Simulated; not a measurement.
# Mg4Se4, PBE: a self-consistent calculation at fixed positions

Program: an electronic-structure code (development build), plane waves with its own PAW datasets. The cell is strained, with displaced atoms. It was generated, and needn't be a real material.

## Input

Lengths are in Å, energies in eV and positions fractional. Keys for the starting density, mixing and convergence are left out.

```yaml
crystal:
  lattice:
    - [-5.378544, -0.002233, 0.013354]
    - [-0.013354, 0.000568, 5.412537]
    - [-2.693716, 5.392241, 2.713514]
  atoms:
    - { symbol: Mg, position: [0.014995, 0.003079, 0.99068] }
    - { symbol: Mg, position: [0.504239, 0.504196, 0.994318] }
    - { symbol: Mg, position: [0.269709, 0.758541, 0.48338] }
    - { symbol: Mg, position: [0.738906, 0.244994, 0.507725] }
    - { symbol: Se, position: [0.256883, 0.242722, 0.494653] }
    - { symbol: Se, position: [0.734445, 0.748479, 0.506527] }
    - { symbol: Se, position: [0.000886, 0.498575, 0.996518] }
    - { symbol: Se, position: [0.502193, 0.993549, 0.97542] }
kpoints:
  mp_grid: { grid: [4, 4, 4], shift: [0.5, 0.5, 0.5] }
magnetization:
  spin_polarized: false
scf:
  occupations: { method: fermi_dirac }
  lower_state_search: "off"
hamiltonian:
  pseudopotentials: { kind: paw }
  xc: pbe
basis:
  ecutwfc: 420
```

## Result

- Free energy: -29581.1308 eV per cell, -3697.6413 eV per atom (its zero depends on the PAW datasets)
- Energy extrapolated to zero smearing: -29581.1308 eV per cell
- Valence electrons: 104
- k-points at the start of the run: 32
- Spin: not polarised

Electrons near each atom are the smooth valence density's integral over a sphere (radii in Å: Mg 1.40, Se 1.40). The spheres may overlap, only waves up to 11 Å⁻¹ are summed, and the values aren't ionic charges.

| Atom | Electrons |
|---|---|
| Mg 1 | 8.98 |
| Mg 2 | 9.03 |
| Mg 3 | 8.96 |
| Mg 4 | 9.05 |
| Se 5 | 15.25 |
| Se 6 | 15.25 |
| Se 7 | 15.23 |
| Se 8 | 15.27 |

Long-wave Fourier components of the smooth valence density, as its integral over the cell times exp(-iG·r), in electrons:

| h k l | d, Å | Re | Im |
|---|---|---|---|
| 0 0 1 | 5.393 | -0.12 | 2.93 |
| 0 1 1 | 4.838 | -1.23 | 2.47 |
| 0 1 0 | 4.837 | 1.19 | 0.49 |
| 1 0 0 | 4.815 | -3.59 | -0.46 |
| 1 0 1 | 4.812 | 1.39 | -2.07 |
| 1 1 1 | 3.825 | 0.19 | -1.71 |
| 1 -1 0 | 3.806 | -0.08 | 0.52 |
| 1 1 0 | 3.120 | -16.4 | -3.35 |
| 1 1 2 | 3.119 | -15.6 | -4.94 |
| 1 -1 -1 | 3.111 | -16.0 | 0.83 |
| 1 -1 1 | 3.108 | -16.1 | -0.81 |
| 0 1 2 | 2.995 | -0.20 | 3.53 |
| 0 1 -1 | 2.994 | -1.34 | -1.13 |
| 1 0 -1 | 2.990 | 4.89 | 0.82 |

This state isn't known to be the ground state.
